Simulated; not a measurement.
# Y2Cu3Cl2O4, a composed functional: a self-consistent calculation at fixed positions

Program: an electronic-structure code (development build), plane waves with its own PAW datasets. The cell is a known structure type with other elements put in, then strained and with its atoms displaced. It was generated, and needn't be a real material.

## Input

Lengths are in Å, energies in eV and positions fractional. Keys for the starting density, mixing and convergence are left out.

```yaml
crystal:
  lattice:
    - [-0.007623, 5.413842, -0.03054]
    - [5.429873, -0.007623, -0.000797]
    - [2.712043, 2.738309, -6.326092]
  atoms:
    - { symbol: "Y", position: [0.358274, 0.360989, 0.279348] }
    - { symbol: "Y", position: [0.628314, 0.635025, 0.725256] }
    - { symbol: Cu, position: [0.499213, 0.0092, 0.994066] }
    - { symbol: Cu, position: [0.992767, 0.498302, 0.009295] }
    - { symbol: Cu, position: [0.004391, 0.004055, 0.988837] }
    - { symbol: Cl, position: [0.75651, 0.243666, 0.502682] }
    - { symbol: Cl, position: [0.254551, 0.74615, 0.503222] }
    - { symbol: O, position: [0.24117, 0.250861, 0.004092] }
    - { symbol: O, position: [0.252455, 0.755517, 0.003574] }
    - { symbol: O, position: [0.730954, 0.757205, 0.010173] }
    - { symbol: O, position: [0.753449, 0.256751, 0.006884] }
kpoints:
  mp_grid: { grid: [4, 4, 3], shift: [0.5, 0.0, 0.0] }
magnetization:
  spin_polarized: false
scf:
  occupations: { method: fermi_dirac }
  lower_state_search: "off"
hamiltonian:
  pseudopotentials: { kind: paw }
  xc: { exchange: r2scan, correlation: pbe }
basis:
  ecutwfc: 500
```

## Result

- Free energy: -32058.8939 eV per cell, -2914.4449 eV per atom (its zero depends on the PAW datasets)
- Energy extrapolated to zero smearing: -32058.8331 eV per cell
- Valence electrons: 117
- k-points at the start of the run: 24
- Spin: not polarised

Electrons near each atom are the smooth valence density's integral over a sphere (radii in Å: Y 1.40, Cu 1.40, Cl 1.28, O 0.95). The spheres may overlap, only waves up to 11 Å⁻¹ are summed, and the values aren't ionic charges.

| Atom | Electrons |
|---|---|
| Y 1 | 8.63 |
| Y 2 | 8.61 |
| Cu 3 | 19.51 |
| Cu 4 | 19.40 |
| Cu 5 | 19.37 |
| Cl 6 | 6.25 |
| Cl 7 | 6.24 |
| O 8 | 5.75 |
| O 9 | 5.74 |
| O 10 | 5.74 |
| O 11 | 5.74 |

Long-wave Fourier components of the smooth valence density, as its integral over the cell times exp(-iG·r), in electrons:

| h k l | d, Å | Re | Im |
|---|---|---|---|
| 0 0 1 | 6.310 | 61.2 | 0.23 |
| 1 0 1 | 4.995 | 7.12 | -0.48 |
| 0 1 1 | 4.988 | 7.16 | 1.23 |
| 0 1 0 | 4.987 | 7.00 | -1.73 |
| 1 0 0 | 4.955 | 6.38 | -0.25 |
| 1 -1 0 | 3.839 | -12.2 | 0.38 |
| 1 1 1 | 3.828 | -12.2 | 0.21 |
| 1 0 2 | 3.340 | 25.4 | -0.47 |
| 0 1 2 | 3.326 | 25.4 | 3.41 |
| 0 1 -1 | 3.325 | 24.8 | -3.67 |
| 1 0 -1 | 3.304 | 23.9 | 1.07 |
| 1 -1 1 | 3.291 | -9.13 | -0.10 |
| 1 1 2 | 3.285 | -9.44 | 0.62 |
| 1 -1 -1 | 3.269 | -8.95 | -2.36 |

This state isn't known to be the ground state.
